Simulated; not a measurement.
# Mg4Pt2Si2, r2SCAN: a self-consistent calculation at fixed positions

Program: an electronic-structure code (development build), plane waves with its own PAW datasets. The cell matches entry 9007784 of the Crystallography Open Database, at 0.989 times its volume per atom.

## Input

Lengths are in Å, energies in eV and positions fractional. Keys for the starting density, mixing and convergence are left out.

```yaml
crystal:
  lattice:
    - [2.119022, 3.670252, 0.0]
    - [-2.119022, 3.670252, 0.0]
    - [0.0, 0.0, 8.50996]
  atoms:
    - { symbol: Mg, position: [0.33333, 0.33334, 0.5782] }
    - { symbol: Mg, position: [0.66666, 0.66667, 0.0782] }
    - { symbol: Mg, position: [0.33333, 0.33334, 0.9218] }
    - { symbol: Mg, position: [0.66667, 0.66667, 0.4218] }
    - { symbol: Pt, position: [0.33333, 0.33334, 0.25] }
    - { symbol: Pt, position: [0.66666, 0.66667, 0.75] }
    - { symbol: Si, position: [0.0, 0.0, 0.25] }
    - { symbol: Si, position: [0.0, 0.0, 0.75] }
kpoints:
  mp_grid: { grid: [5, 5, 2], shift: [0.0, 0.0, 0.5] }
magnetization:
  spin_polarized: false
scf:
  occupations: { method: fermi_dirac }
  lower_state_search: "off"
hamiltonian:
  pseudopotentials: { kind: paw }
  xc: r2scan
basis:
  ecutwfc: 500
```

## Result

- Free energy: -34062.5650 eV per cell, -4257.8206 eV per atom (its zero depends on the PAW datasets)
- Energy extrapolated to zero smearing: -34062.5256 eV per cell
- Valence electrons: 84
- k-points at the start of the run: 5
- Spin: not polarised

Electrons near each atom are the smooth valence density's integral over a sphere (radii in Å: Mg 1.40, Pt 1.40, Si 1.40). The spheres may overlap, only waves up to 11 Å⁻¹ are summed, and the values aren't ionic charges.

| Atom | Electrons |
|---|---|
| Mg 1 | 9.12 |
| Mg 2 | 9.12 |
| Mg 3 | 9.12 |
| Mg 4 | 9.12 |
| Pt 5 | 17.30 |
| Pt 6 | 17.30 |
| Si 7 | 3.56 |
| Si 8 | 3.56 |

Long-wave Fourier components of the smooth valence density, as its integral over the cell times exp(-iG·r), in electrons:

| h k l | d, Å | Re | Im |
|---|---|---|---|
| 0 0 2 | 4.255 | -14.1 | 0.00 |
| 0 1 0 | 3.670 | -24.9 | 0.00 |
| 1 0 0 | 3.670 | -24.9 | 0.00 |
| 1 1 0 | 3.670 | -24.9 | 0.00 |
| 0 1 1 | 3.370 | -8.66 | 0.00 |
| 0 1 -1 | 3.370 | 8.66 | 0.00 |
| 1 0 1 | 3.370 | -8.66 | 0.00 |
| 1 0 -1 | 3.370 | 8.66 | 0.00 |
| 1 1 1 | 3.370 | 8.66 | 0.00 |
| 1 1 -1 | 3.370 | -8.66 | 0.00 |
| 0 1 2 | 2.779 | 0.83 | 0.00 |
| 0 1 -2 | 2.779 | 0.83 | 0.00 |
| 1 0 2 | 2.779 | 0.83 | 0.00 |
| 1 0 -2 | 2.779 | 0.83 | 0.00 |

This state isn't known to be the ground state.
